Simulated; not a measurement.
# Mo4Li4S8, r2SCAN: a self-consistent calculation at fixed positions

Program: an electronic-structure code (development build), plane waves with its own PAW datasets. The cell is strained, with displaced atoms. It was generated, and needn't be a real material.

## Input

Lengths are in Å, energies in eV and positions fractional. Keys for the starting density, mixing and convergence are left out.

```yaml
crystal:
  lattice:
    - [3.707338, 5.49152, -0.052478]
    - [-3.177788, 5.510131, -0.046251]
    - [0.094093, 0.178295, 6.211216]
  atoms:
    - { symbol: Mo, position: [0.516848, 0.255309, 0.516727] }
    - { symbol: Mo, position: [0.503675, 0.770303, 0.49508] }
    - { symbol: Li, position: [0.030632, 0.757555, 0.017947] }
    - { symbol: Li, position: [0.960221, 0.265558, 0.965456] }
    - { symbol: Mo, position: [0.96411, 0.796885, 0.484421] }
    - { symbol: Mo, position: [0.074458, 0.207831, 0.505153] }
    - { symbol: S, position: [0.120581, 0.397034, 0.75916] }
    - { symbol: S, position: [0.933749, 0.591671, 0.237989] }
    - { symbol: S, position: [0.634508, 0.919506, 0.745607] }
    - { symbol: S, position: [0.345301, 0.074621, 0.1902] }
    - { symbol: S, position: [0.158578, 0.894189, 0.779151] }
    - { symbol: S, position: [0.824187, 0.149479, 0.238881] }
    - { symbol: S, position: [0.717634, 0.388251, 0.756156] }
    - { symbol: S, position: [0.278644, 0.629673, 0.230608] }
    - { symbol: Li, position: [0.565265, 0.158106, 0.020645] }
    - { symbol: Li, position: [0.514443, 0.75039, 0.013729] }
kpoints:
  mp_grid: { grid: [3, 3, 3], shift: [0.0, 0.0, 0.0] }
magnetization:
  spin_polarized: false
scf:
  occupations: { method: tetrahedron }
  lower_state_search: "off"
hamiltonian:
  pseudopotentials: { kind: paw }
  xc: r2scan
basis:
  ecutwfc: 500
```

## Result

- Free energy: -27945.0268 eV per cell, -1746.5642 eV per atom (its zero depends on the PAW datasets)
- Valence electrons: 116
- k-points at the start of the run: 14
- Spin: not polarised

Electrons near each atom are the smooth valence density's integral over a sphere (radii in Å: Mo 1.40, Li 1.40, S 1.32). The spheres may overlap, only waves up to 11 Å⁻¹ are summed, and the values aren't ionic charges.

| Atom | Electrons |
|---|---|
| Mo 1 | 12.52 |
| Mo 2 | 12.58 |
| Li 3 | 4.17 |
| Li 4 | 4.10 |
| Mo 5 | 12.95 |
| Mo 6 | 12.89 |
| S 7 | 5.74 |
| S 8 | 5.80 |
| S 9 | 5.77 |
| S 10 | 5.51 |
| S 11 | 5.53 |
| S 12 | 5.57 |
| S 13 | 5.55 |
| S 14 | 5.58 |
| Li 15 | 3.61 |
| Li 16 | 3.26 |

Long-wave Fourier components of the smooth valence density, as the integral over the cell of the density times exp(-iG·r), in electrons:

| h k l | d, Å | Re | Im |
|---|---|---|---|
| 0 0 1 | 6.213 | -33.0 | 0.11 |
| 1 0 0 | 5.954 | 3.60 | -1.37 |
| 0 1 0 | 5.717 | 9.15 | -0.40 |
| 1 1 0 | 5.501 | -2.48 | -0.35 |
| 1 0 1 | 4.347 | -1.01 | -1.66 |
| 1 0 -1 | 4.252 | 3.87 | 1.87 |
| 0 1 -1 | 4.208 | -8.61 | 0.09 |
| 0 1 1 | 4.205 | -0.29 | 0.53 |
| 1 1 1 | 4.160 | 5.93 | -1.61 |
| 1 1 -1 | 4.079 | -2.76 | -0.05 |
| 1 -1 0 | 3.439 | -2.54 | -0.53 |
| 2 1 0 | 3.298 | -4.90 | 3.47 |
| 1 2 0 | 3.177 | -2.44 | -1.20 |
| 0 0 2 | 3.106 | 17.3 | -2.70 |

This state isn't known to be the ground state.
